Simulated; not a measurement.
# Mn2Br6Rb2, a composed functional: a self-consistent calculation at fixed positions

Program: an electronic-structure code (development build), plane waves with its own PAW datasets. The cell is strained, with displaced atoms. It was generated, and needn't be a real material.

## Input

Lengths are in Å, energies in eV and positions fractional. Keys for the starting density, mixing and convergence are left out.

```yaml
crystal:
  lattice:
    - [3.98819, 6.670839, -0.015538]
    - [-3.840382, 6.585502, -0.007333]
    - [-0.006891, -0.011091, 6.512863]
  atoms:
    - { symbol: Mn, position: [0.994963, 0.03113, 0.986631] }
    - { symbol: Mn, position: [0.027992, 0.986186, 0.475669] }
    - { symbol: Br, position: [0.199981, 0.16723, 0.25428] }
    - { symbol: Br, position: [0.822297, 0.262829, 0.737316] }
    - { symbol: Br, position: [0.613623, 0.168385, 0.280421] }
    - { symbol: Br, position: [0.857823, 0.820734, 0.766849] }
    - { symbol: Br, position: [0.16317, 0.649586, 0.232052] }
    - { symbol: Br, position: [0.359209, 0.80949, 0.733347] }
    - { symbol: Rb, position: [0.360085, 0.363583, 0.683725] }
    - { symbol: Rb, position: [0.66193, 0.656426, 0.217959] }
kpoints:
  mp_grid: { grid: [3, 3, 3], shift: [0.5, 0.0, 0.0] }
magnetization:
  spin_polarized: false
scf:
  occupations: { method: fermi_dirac, width: 0.1291 }
  lower_state_search: "off"
hamiltonian:
  pseudopotentials: { kind: paw }
  xc: { exchange: { rpbe: 0.89, b88: 0.11 }, correlation: pbe }
basis:
  ecutwfc: 420
```

## Result

- Free energy: -31102.5916 eV per cell, -3110.2592 eV per atom (its zero depends on the PAW datasets)
- Energy extrapolated to zero smearing: -31102.1890 eV per cell
- Valence electrons: 90
- k-points at the start of the run: 14
- Spin: not polarised

Electrons near each atom are the smooth valence density's integral over a sphere (radii in Å: Mn 1.40, Br 1.40, Rb 1.40). The spheres may overlap, only waves up to 11 Å⁻¹ are summed, and the values aren't ionic charges.

| Atom | Electrons |
|---|---|
| Mn 1 | 14.00 |
| Mn 2 | 13.86 |
| Br 3 | 6.03 |
| Br 4 | 6.19 |
| Br 5 | 6.03 |
| Br 6 | 6.04 |
| Br 7 | 6.04 |
| Br 8 | 6.04 |
| Rb 9 | 7.46 |
| Rb 10 | 7.43 |

Long-wave Fourier components of the smooth valence density, as its integral over the cell times exp(-iG·r), in electrons:

| h k l | d, Å | Re | Im |
|---|---|---|---|
| 1 0 0 | 6.806 | 21.6 | -2.90 |
| 0 1 0 | 6.676 | 24.8 | -1.41 |
| 1 1 0 | 6.627 | 27.7 | 1.30 |
| 0 0 1 | 6.513 | -2.47 | -1.39 |
| 1 0 -1 | 4.714 | 3.61 | 4.64 |
| 1 0 1 | 4.697 | 1.82 | 5.54 |
| 0 1 1 | 4.662 | 1.09 | 1.55 |
| 0 1 -1 | 4.662 | -0.94 | 0.84 |
| 1 1 -1 | 4.653 | 2.31 | -9.31 |
| 1 1 1 | 4.637 | -3.94 | 1.83 |
| 1 -1 0 | 3.914 | 25.7 | -0.45 |
| 2 1 0 | 3.884 | 25.2 | -3.09 |
| 1 2 0 | 3.812 | 25.8 | -7.77 |
| 2 0 0 | 3.403 | 10.9 | -1.70 |

This state isn't known to be the ground state.
